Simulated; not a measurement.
# GaBaGeH, a composed functional: a self-consistent calculation at fixed positions

Program: an electronic-structure code (development build), plane waves with its own PAW datasets. The cell matches entry 4124024 of the Crystallography Open Database, at 0.992 times its volume per atom.

## Input

Lengths are in Å, energies in eV and positions fractional. Keys for the starting density, mixing and convergence are left out.

```yaml
crystal:
  lattice:
    - [2.182265, 3.779791, 0.0]
    - [-2.182265, 3.779791, 0.0]
    - [0.0, 0.0, 5.255132]
  atoms:
    - { symbol: Ga, position: [0.6667, 0.6666, 0.5506] }
    - { symbol: Ba, position: [0.0, 0.0, 0.0] }
    - { symbol: Ge, position: [0.3333, 0.3334, 0.4463] }
    - { symbol: H, position: [0.6667, 0.6666, 0.883] }
kpoints:
  mp_grid: { grid: [5, 5, 4], shift: [0.0, 0.0, 0.5] }
magnetization:
  spin_polarized: false
scf:
  occupations: { method: fermi_dirac, width: 0.0109 }
  lower_state_search: "off"
hamiltonian:
  pseudopotentials: { kind: paw }
  xc:
    exchange: { pbe: { weight: 1.0, kappa: 1.203, mu: 0.2106 } }
    correlation: pbesol
basis:
  ecutwfc: 420
```

## Result

- Free energy: -14063.8145 eV per cell, -3515.9536 eV per atom (its zero depends on the PAW datasets)
- Energy extrapolated to zero smearing: -14063.8145 eV per cell
- Valence electrons: 38
- k-points at the start of the run: 30
- Spin: not polarised

Electrons near each atom are the smooth valence density's integral over a sphere (radii in Å: Ga 1.40, Ba 1.40, Ge 1.40, H 0.66). The spheres may overlap, only waves up to 11 Å⁻¹ are summed, and the values aren't ionic charges.

| Atom | Electrons |
|---|---|
| Ga 1 | 12.12 |
| Ba 2 | 7.38 |
| Ge 3 | 12.97 |
| H 4 | 0.68 |

Long-wave Fourier components of the smooth valence density, as its integral over the cell times exp(-iG·r), in electrons:

| h k l | d, Å | Re | Im |
|---|---|---|---|
| 0 0 1 | 5.255 | -14.9 | 0.09 |
| 0 1 0 | 3.780 | -6.15 | 0.00 |
| 1 0 0 | 3.780 | -6.14 | 0.00 |
| 1 1 0 | 3.780 | -6.14 | 0.00 |
| 0 1 1 | 3.068 | 6.52 | 0.91 |
| 0 1 -1 | 3.068 | 18.1 | 0.99 |
| 1 0 1 | 3.068 | 6.51 | 0.91 |
| 1 0 -1 | 3.068 | 18.1 | 0.99 |
| 1 1 1 | 3.068 | 18.1 | -0.99 |
| 1 1 -1 | 3.068 | 6.51 | -0.91 |
| 0 0 2 | 2.628 | 16.3 | 1.22 |
| 1 -1 0 | 2.182 | 17.1 | 0.00 |
| 1 2 0 | 2.182 | 17.1 | 0.00 |
| 2 1 0 | 2.182 | 17.1 | 0.00 |

This state isn't known to be the ground state.
